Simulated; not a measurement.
# N8Si6, r2SCAN: a self-consistent calculation at fixed positions

Program: an electronic-structure code (development build), plane waves with its own PAW datasets. The cell is strained, with displaced atoms. It was generated, and needn't be a real material.

## Input

Lengths are in Å, energies in eV and positions fractional. Keys for the starting density, mixing and convergence are left out.

```yaml
crystal:
  lattice:
    - [7.610917, 0.016832, -0.07473]
    - [-3.790882, 6.438309, 0.047884]
    - [-0.028584, 0.004646, 2.911662]
  atoms:
    - { symbol: "N", position: [0.34349, 0.67078, 0.27755] }
    - { symbol: "N", position: [0.667463, 0.330792, 0.74986] }
    - { symbol: "N", position: [0.335449, 0.037046, 0.243132] }
    - { symbol: "N", position: [0.302496, 0.336076, 0.756726] }
    - { symbol: "N", position: [0.958962, 0.295333, 0.246729] }
    - { symbol: "N", position: [0.664131, 0.9676, 0.75481] }
    - { symbol: "N", position: [0.704121, 0.670264, 0.25286] }
    - { symbol: "N", position: [0.031714, 0.689791, 0.761955] }
    - { symbol: Si, position: [0.172476, 0.77324, 0.244088] }
    - { symbol: Si, position: [0.399438, 0.179221, 0.764013] }
    - { symbol: Si, position: [0.224589, 0.402601, 0.244044] }
    - { symbol: Si, position: [0.820747, 0.231808, 0.746879] }
    - { symbol: Si, position: [0.593838, 0.815929, 0.268644] }
    - { symbol: Si, position: [0.776784, 0.596689, 0.74873] }
kpoints:
  mp_grid: { grid: [3, 3, 6], shift: [0.5, 0.0, 0.0] }
magnetization:
  spin_polarized: false
scf:
  occupations: { method: cold, width: 0.1119 }
  lower_state_search: "off"
hamiltonian:
  pseudopotentials: { kind: paw }
  xc: r2scan
basis:
  ecutwfc: 500
```

## Result

- Free energy: -6930.0262 eV per cell, -495.0019 eV per atom (its zero depends on the PAW datasets)
- Energy extrapolated to zero smearing: -6930.0262 eV per cell
- Valence electrons: 64
- k-points at the start of the run: 28
- Spin: not polarised

Electrons near each atom are the smooth valence density's integral over a sphere (radii in Å: N 1.02, Si 1.40). The spheres may overlap, only waves up to 11 Å⁻¹ are summed, and the values aren't ionic charges.

| Atom | Electrons |
|---|---|
| N 1 | 5.42 |
| N 2 | 5.45 |
| N 3 | 5.42 |
| N 4 | 5.43 |
| N 5 | 5.40 |
| N 6 | 5.39 |
| N 7 | 5.42 |
| N 8 | 5.43 |
| Si 9 | 5.57 |
| Si 10 | 5.87 |
| Si 11 | 5.59 |
| Si 12 | 6.03 |
| Si 13 | 6.01 |
| Si 14 | 5.79 |

Long-wave Fourier components of the smooth valence density, as its integral over the cell times exp(-iG·r), in electrons:

| h k l | d, Å | Re | Im |
|---|---|---|---|
| 1 0 0 | 6.566 | -4.73 | 0.51 |
| 1 -1 0 | 6.540 | -4.68 | 0.05 |
| 0 1 0 | 6.447 | -4.62 | -0.16 |
| 2 -1 0 | 3.805 | -5.61 | -0.95 |
| 1 1 0 | 3.749 | -5.54 | -0.18 |
| 1 -2 0 | 3.735 | -4.77 | -0.09 |
| 2 0 0 | 3.283 | -9.25 | 0.90 |
| 2 -2 0 | 3.270 | -9.18 | 0.17 |
| 0 2 0 | 3.223 | -9.73 | -0.53 |
| 0 0 1 | 2.911 | 0.12 | 0.06 |
| 1 -1 -1 | 2.678 | -5.24 | -0.38 |
| 1 0 -1 | 2.677 | 5.64 | -0.03 |
| 0 1 1 | 2.656 | 5.76 | -1.04 |
| 0 1 -1 | 2.650 | -5.05 | -0.19 |

This state isn't known to be the ground state.
